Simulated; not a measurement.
# CdPdTi3Fe3, r2SCAN: a self-consistent calculation at fixed positions

Program: an electronic-structure code (development build), plane waves with its own PAW datasets. The cell is a stack of two films. It was generated, and needn't be a real material.

## Input

Lengths are in Å, energies in eV and positions fractional. Keys for the starting density, mixing and convergence are left out.

```yaml
crystal:
  lattice:
    - [3.016696, -0.024998, -0.000369]
    - [0.030131, -3.742683, 0.038512]
    - [-0.00133, -0.115106, 11.165941]
  atoms:
    - { symbol: Cd, position: [0.399611, 0.287358, 0.208011] }
    - { symbol: Pd, position: [0.873926, 0.770326, 0.06698] }
    - { symbol: Ti, position: [0.85862, 0.291898, 0.404781] }
    - { symbol: Ti, position: [0.827053, 0.804747, 0.634012] }
    - { symbol: Ti, position: [0.826017, 0.280035, 0.862445] }
    - { symbol: Fe, position: [0.330754, 0.786664, 0.401467] }
    - { symbol: Fe, position: [0.31076, 0.323998, 0.634952] }
    - { symbol: Fe, position: [0.308328, 0.819698, 0.846276] }
kpoints:
  mp_grid: { grid: [6, 5, 2], shift: [0.5, 0.0, 0.0] }
magnetization:
  spin_polarized: false
scf:
  occupations: { method: fermi_dirac, width: 0.0832 }
  lower_state_search: "off"
hamiltonian:
  pseudopotentials: { kind: paw }
  xc: r2scan
basis:
  ecutwfc: 500
```

## Result

- Free energy: -36222.4548 eV per cell, -4527.8069 eV per atom (its zero depends on the PAW datasets)
- Energy extrapolated to zero smearing: -36222.3909 eV per cell
- Valence electrons: 122
- k-points at the start of the run: 30
- Spin: not polarised

Electrons near each atom are the smooth valence density's integral over a sphere (radii in Å: Cd 1.40, Pd 1.40, Ti 1.40, Fe 1.40). The spheres may overlap, only waves up to 11 Å⁻¹ are summed, and the values aren't ionic charges.

| Atom | Electrons |
|---|---|
| Cd 1 | 18.91 |
| Pd 2 | 17.19 |
| Ti 3 | 11.22 |
| Ti 4 | 11.13 |
| Ti 5 | 11.09 |
| Fe 6 | 15.91 |
| Fe 7 | 15.94 |
| Fe 8 | 15.98 |

Long-wave Fourier components of the smooth valence density, as its integral over the cell times exp(-iG·r), in electrons:

| h k l | d, Å | Re | Im |
|---|---|---|---|
| 0 0 1 | 11.164 | -2.89 | 0.52 |
| 0 0 2 | 5.582 | -5.87 | 1.59 |
| 0 1 0 | 3.742 | -0.14 | 2.69 |
| 0 0 3 | 3.721 | -3.39 | -3.19 |
| 0 1 1 | 3.570 | -2.59 | 11.5 |
| 0 1 -1 | 3.526 | 10.5 | 4.94 |
| 0 1 2 | 3.138 | -5.21 | 25.9 |
| 0 1 -2 | 3.079 | 10.7 | 11.2 |
| 1 0 0 | 3.016 | -5.33 | -12.6 |
| 1 0 -1 | 2.912 | 5.44 | 3.51 |
| 1 0 1 | 2.912 | 5.90 | 15.8 |
| 0 0 4 | 2.791 | -40.7 | 6.42 |
| 0 1 3 | 2.666 | 22.2 | 1.62 |
| 1 0 -2 | 2.654 | 8.80 | 14.4 |

This state isn't known to be the ground state.
